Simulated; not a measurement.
# PbFe2Sb4, PBE: a self-consistent calculation at fixed positions

Program: an electronic-structure code (development build), plane waves with its own PAW datasets. The cell is a known structure type with other elements put in, at an estimated volume. It was generated, and needn't be a real material.

## Input

Lengths are in Å, energies in eV and positions fractional. Keys for the starting density, mixing and convergence are left out.

```yaml
crystal:
  lattice:
    - [4.549301, 0.0, 0.0]
    - [-2.27465, 3.939813, 0.0]
    - [-2.27465, 1.313267, 10.996443]
  atoms:
    - { symbol: Pb, position: [0.0, 0.0, 0.0] }
    - { symbol: Fe, position: [0.215, 0.785, 0.645] }
    - { symbol: Fe, position: [0.785, 0.215, 0.355] }
    - { symbol: Sb, position: [0.2925, 0.7075, 0.8775] }
    - { symbol: Sb, position: [0.7075, 0.2925, 0.1225] }
    - { symbol: Sb, position: [0.1292, 0.8708, 0.3876] }
    - { symbol: Sb, position: [0.8708, 0.1292, 0.6124] }
kpoints:
  mp_grid: { grid: [5, 5, 2], shift: [0.0, 0.0, 0.5] }
magnetization:
  spin_polarized: false
scf:
  occupations: { method: gaussian, width: 0.1388 }
  lower_state_search: "off"
hamiltonian:
  pseudopotentials: { kind: paw }
  xc: pbe
basis:
  ecutwfc: 420
```

## Result

- Free energy: -46801.6639 eV per cell, -6685.9520 eV per atom (its zero depends on the PAW datasets)
- Energy extrapolated to zero smearing: -46801.6216 eV per cell
- Valence electrons: 106
- k-points at the start of the run: 15
- Spin: not polarised

Electrons near each atom are the smooth valence density's integral over a sphere (radii in Å: Pb 1.40, Fe 1.40, Sb 1.40). The spheres may overlap, only waves up to 11 Å⁻¹ are summed, and the values aren't ionic charges.

| Atom | Electrons |
|---|---|
| Pb 1 | 12.15 |
| Fe 2 | 15.54 |
| Fe 3 | 15.54 |
| Sb 4 | 13.11 |
| Sb 5 | 13.11 |
| Sb 6 | 13.05 |
| Sb 7 | 13.05 |

Long-wave Fourier components of the smooth valence density, as its integral over the cell times exp(-iG·r), in electrons:

| h k l | d, Å | Re | Im |
|---|---|---|---|
| 0 0 1 | 10.996 | -7.09 | 0.00 |
| 0 0 2 | 5.498 | 8.75 | 0.00 |
| 0 1 0 | 3.912 | 24.0 | 0.00 |
| 1 -1 -1 | 3.912 | 24.0 | 0.00 |
| 1 0 0 | 3.912 | 24.0 | 0.00 |
| 0 1 1 | 3.832 | -33.3 | 0.00 |
| 1 0 -1 | 3.832 | -33.3 | 0.00 |
| 1 -1 0 | 3.832 | -33.3 | 0.00 |
| 0 0 3 | 3.666 | 29.1 | 0.00 |
| 0 1 -1 | 3.555 | 14.4 | 0.00 |
| 1 0 1 | 3.555 | 14.4 | 0.00 |
| 1 -1 -2 | 3.555 | 14.4 | 0.00 |
| 0 1 2 | 3.383 | -0.59 | 0.00 |
| 1 -1 1 | 3.383 | -0.59 | 0.00 |

This state isn't known to be the ground state.
